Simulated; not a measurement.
# O6NSr2Ni, PBE: a self-consistent calculation at fixed positions

Program: an electronic-structure code (development build), plane waves with its own PAW datasets. The cell is a known structure type with other elements put in, then strained and with its atoms displaced. It was generated, and needn't be a real material.

## Input

Lengths are in Å, energies in eV and positions fractional. Keys for the starting density, mixing and convergence are left out.

```yaml
crystal:
  lattice:
    - [0.010901, 5.390607, -0.070603]
    - [5.2894, 0.010901, 0.062444]
    - [2.605691, 2.751022, -3.855419]
  atoms:
    - { symbol: O, position: [0.220528, 0.29921, 0.003238] }
    - { symbol: O, position: [0.27885, 0.770011, 0.009178] }
    - { symbol: O, position: [0.772269, 0.695869, 0.01398] }
    - { symbol: O, position: [0.698531, 0.213677, 0.00661] }
    - { symbol: O, position: [0.25916, 0.253838, 0.4687] }
    - { symbol: O, position: [0.745395, 0.745424, 0.511679] }
    - { symbol: "N", position: [0.500176, 0.519187, 0.981033] }
    - { symbol: Sr, position: [0.767053, 0.254371, 0.486501] }
    - { symbol: Sr, position: [0.255425, 0.750276, 0.513217] }
    - { symbol: Ni, position: [0.999739, 0.012886, 0.9821] }
kpoints:
  mp_grid: { grid: [4, 4, 5], shift: [0.5, 0.5, 0.5] }
magnetization:
  spin_polarized: false
scf:
  occupations: { method: cold, width: 0.1797 }
  lower_state_search: "off"
hamiltonian:
  pseudopotentials: { kind: paw }
  xc: pbe
basis:
  ecutwfc: 420
```

## Result

- Free energy: -16708.9210 eV per cell, -1670.8921 eV per atom (its zero depends on the PAW datasets)
- Energy extrapolated to zero smearing: -16708.9267 eV per cell
- Valence electrons: 79
- k-points at the start of the run: 40
- Spin: not polarised

Electrons near each atom are the smooth valence density's integral over a sphere (radii in Å: O 0.95, N 1.02, Sr 1.40, Ni 1.38). The spheres may overlap, only waves up to 11 Å⁻¹ are summed, and the values aren't ionic charges.

| Atom | Electrons |
|---|---|
| O 1 | 5.55 |
| O 2 | 5.54 |
| O 3 | 5.53 |
| O 4 | 5.52 |
| O 5 | 5.52 |
| O 6 | 5.53 |
| N 7 | 4.29 |
| Sr 8 | 8.15 |
| Sr 9 | 8.15 |
| Ni 10 | 18.14 |

Long-wave Fourier components of the smooth valence density, as its integral over the cell times exp(-iG·r), in electrons:

| h k l | d, Å | Re | Im |
|---|---|---|---|
| 1 0 1 | 4.471 | 10.5 | 1.10 |
| 0 1 0 | 4.407 | 9.55 | -0.74 |
| 1 0 0 | 4.362 | 10.6 | -0.13 |
| 0 1 1 | 4.312 | 8.34 | 0.54 |
| 0 0 1 | 3.850 | 16.3 | 0.40 |
| 1 1 1 | 3.783 | 15.4 | 2.79 |
| 1 -1 0 | 3.766 | 15.1 | 1.98 |
| 1 -1 1 | 2.740 | 14.1 | 2.23 |
| 1 1 2 | 2.700 | 14.5 | 1.34 |
| 1 1 0 | 2.696 | 14.4 | -1.35 |
| 2 0 1 | 2.695 | 16.7 | 0.31 |
| 1 -1 -1 | 2.646 | 14.2 | -0.32 |
| 0 2 1 | 2.644 | 16.9 | -0.88 |
| 1 0 2 | 2.341 | 9.65 | 2.28 |

This state isn't known to be the ground state.
